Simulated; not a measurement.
# Sr6Se3SNi4, a composed functional: a self-consistent calculation at fixed positions

Program: an electronic-structure code (development build), plane waves with its own PAW datasets. The cell is a crystal's, with a point defect. It was generated, and needn't be a real material.

## Input

Lengths are in Å, energies in eV and positions fractional. Keys for the starting density, mixing and convergence are left out.

```yaml
crystal:
  lattice:
    - [9.5452, -0.02749, 0.128547]
    - [-0.011818, 4.080773, 0.013214]
    - [-3.761825, 0.04155, 9.313161]
  atoms:
    - { symbol: Sr, position: [0.320975, 0.288606, 0.943019] }
    - { symbol: Sr, position: [0.67645, 0.726546, 0.050625] }
    - { symbol: Sr, position: [0.50346, 0.293603, 0.674649] }
    - { symbol: Sr, position: [0.492018, 0.754022, 0.320521] }
    - { symbol: Sr, position: [0.131021, 0.252049, 0.347525] }
    - { symbol: Sr, position: [0.863767, 0.773029, 0.632346] }
    - { symbol: Se, position: [0.759826, 0.263958, 0.348098] }
    - { symbol: Se, position: [0.241575, 0.748106, 0.637706] }
    - { symbol: Se, position: [0.918106, 0.29802, 0.957589] }
    - { symbol: S, position: [0.071122, 0.745688, 0.0494] }
    - { symbol: Ni, position: [0.685166, 0.270474, 0.508508] }
    - { symbol: Ni, position: [0.312, 0.77736, 0.488367] }
    - { symbol: Ni, position: [0.575206, 0.222105, 0.184773] }
    - { symbol: Ni, position: [0.412316, 0.759125, 0.827047] }
kpoints:
  mp_grid: { grid: [2, 5, 2], shift: [0.0, 0.5, 0.5] }
magnetization:
  spin_polarized: false
scf:
  occupations: { method: fermi_dirac }
  lower_state_search: "off"
hamiltonian:
  pseudopotentials: { kind: paw }
  xc: { exchange: rpw86, correlation: pbe }
basis:
  ecutwfc: 420
```

## Result

- Free energy: -62382.7093 eV per cell, -4455.9078 eV per atom (its zero depends on the PAW datasets)
- Energy extrapolated to zero smearing: -62382.5722 eV per cell
- Valence electrons: 186
- k-points at the start of the run: 10
- Spin: not polarised

Electrons near each atom are the smooth valence density's integral over a sphere (radii in Å: Sr 1.40, Se 1.40, S 1.32, Ni 1.38). The spheres may overlap, only waves up to 11 Å⁻¹ are summed, and the values aren't ionic charges.

| Atom | Electrons |
|---|---|
| Sr 1 | 8.21 |
| Sr 2 | 8.16 |
| Sr 3 | 8.17 |
| Sr 4 | 8.21 |
| Sr 5 | 8.09 |
| Sr 6 | 8.12 |
| Se 7 | 16.07 |
| Se 8 | 16.27 |
| Se 9 | 14.96 |
| S 10 | 5.24 |
| Ni 11 | 18.19 |
| Ni 12 | 18.52 |
| Ni 13 | 18.33 |
| Ni 14 | 18.19 |

Long-wave Fourier components of the smooth valence density, as its integral over the cell times exp(-iG·r), in electrons:

| h k l | d, Å | Re | Im |
|---|---|---|---|
| 0 0 1 | 9.363 | -20.7 | 0.09 |
| 1 0 0 | 8.899 | -37.8 | 3.68 |
| 1 0 -1 | 8.072 | -18.9 | 2.00 |
| 1 0 1 | 5.528 | 37.0 | 6.64 |
| 1 0 -2 | 4.946 | 16.1 | 0.48 |
| 2 0 -1 | 4.738 | 80.4 | 9.61 |
| 0 0 2 | 4.681 | 19.8 | 5.61 |
| 2 0 0 | 4.449 | -18.9 | 9.44 |
| 0 1 0 | 4.081 | -4.16 | -7.89 |
| 2 0 -2 | 4.036 | -2.30 | 6.82 |
| 0 1 1 | 3.750 | -39.1 | -11.1 |
| 0 1 -1 | 3.732 | 30.9 | -4.69 |
| 1 -1 0 | 3.713 | -59.2 | 1.98 |
| 1 1 0 | 3.705 | 51.7 | -11.9 |

This state isn't known to be the ground state.
